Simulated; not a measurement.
# F6KAgCs2, r2SCAN: a self-consistent calculation at fixed positions

Program: an electronic-structure code (development build), plane waves with its own PAW datasets. The cell is a slab in vacuum. It was generated, and needn't be a real material.

## Input

Lengths are in Å, energies in eV and positions fractional. Keys for the starting density, mixing and convergence are left out.

```yaml
crystal:
  lattice:
    - [6.394906, 0.0, 0.0]
    - [3.213172, -5.548411, 0.0]
    - [0.0, 0.0, 20.9172719]
  atoms:
    - { symbol: F, position: [0.281973, 0.27331, 0.41300556] }
    - { symbol: F, position: [0.435577, 0.967187, 0.52604835] }
    - { symbol: F, position: [0.972346, 0.970425, 0.52493832] }
    - { symbol: F, position: [0.805928, 0.290316, 0.40920774] }
    - { symbol: F, position: [0.980635, 0.429737, 0.52881443] }
    - { symbol: F, position: [0.276984, 0.821904, 0.40922057] }
    - { symbol: K, position: [0.793121, 0.79499, 0.59363726] }
    - { symbol: Ag, position: [0.119037, 0.125995, 0.46672687] }
    - { symbol: Cs, position: [0.455859, 0.453557, 0.53134823] }
    - { symbol: Cs, position: [0.786505, 0.783036, 0.40636274] }
kpoints:
  mp_grid: { grid: [3, 3, 1], shift: [0.5, 0.0, 0.0] }
magnetization:
  spin_polarized: false
scf:
  occupations: { method: fermi_dirac, width: 0.1173 }
  lower_state_search: "off"
hamiltonian:
  pseudopotentials: { kind: paw }
  xc: r2scan
efield:
  axis: 3
  dipole_correction: true
basis:
  ecutwfc: 500
```

## Result

- Free energy: -25380.4390 eV per cell, -2538.0439 eV per atom (its zero depends on the PAW datasets)
- Energy extrapolated to zero smearing: -25380.2835 eV per cell
- Valence electrons: 88
- k-points at the start of the run: 5
- Spin: not polarised

Electrons near each atom are the smooth valence density's integral over a sphere (radii in Å: F 0.96, K 1.40, Ag 1.40, Cs 1.40). The spheres may overlap, only waves up to 11 Å⁻¹ are summed, and the values aren't ionic charges.

| Atom | Electrons |
|---|---|
| F 1 | 6.64 |
| F 2 | 6.70 |
| F 3 | 6.71 |
| F 4 | 6.63 |
| F 5 | 6.70 |
| F 6 | 6.64 |
| K 7 | 7.89 |
| Ag 8 | 18.09 |
| Cs 9 | 6.67 |
| Cs 10 | 6.68 |

Long-wave Fourier components of the smooth valence density, as the integral over the cell of the density times exp(-iG·r), in electrons:

| h k l | d, Å | Re | Im |
|---|---|---|---|
| 0 0 1 | 20.917 | -80.1 | -10.1 |
| 0 0 2 | 10.459 | 59.2 | 16.1 |
| 0 0 3 | 6.972 | -32.7 | -15.8 |
| 0 1 0 | 5.548 | 16.2 | -7.79 |
| 1 1 0 | 5.548 | -6.23 | -17.1 |
| 1 0 0 | 5.534 | 16.3 | -7.39 |
| 0 1 1 | 5.363 | -21.4 | 6.36 |
| 0 1 -1 | 5.363 | -9.21 | 10.8 |
| 1 1 1 | 5.362 | -1.59 | 13.9 |
| 1 1 -1 | 5.362 | 11.8 | 19.9 |
| 1 0 1 | 5.350 | -21.3 | 6.24 |
| 1 0 -1 | 5.350 | -9.49 | 10.3 |
| 0 0 4 | 5.229 | 8.88 | 9.70 |
| 0 1 2 | 4.901 | 23.8 | -6.19 |

This state isn't known to be the ground state.
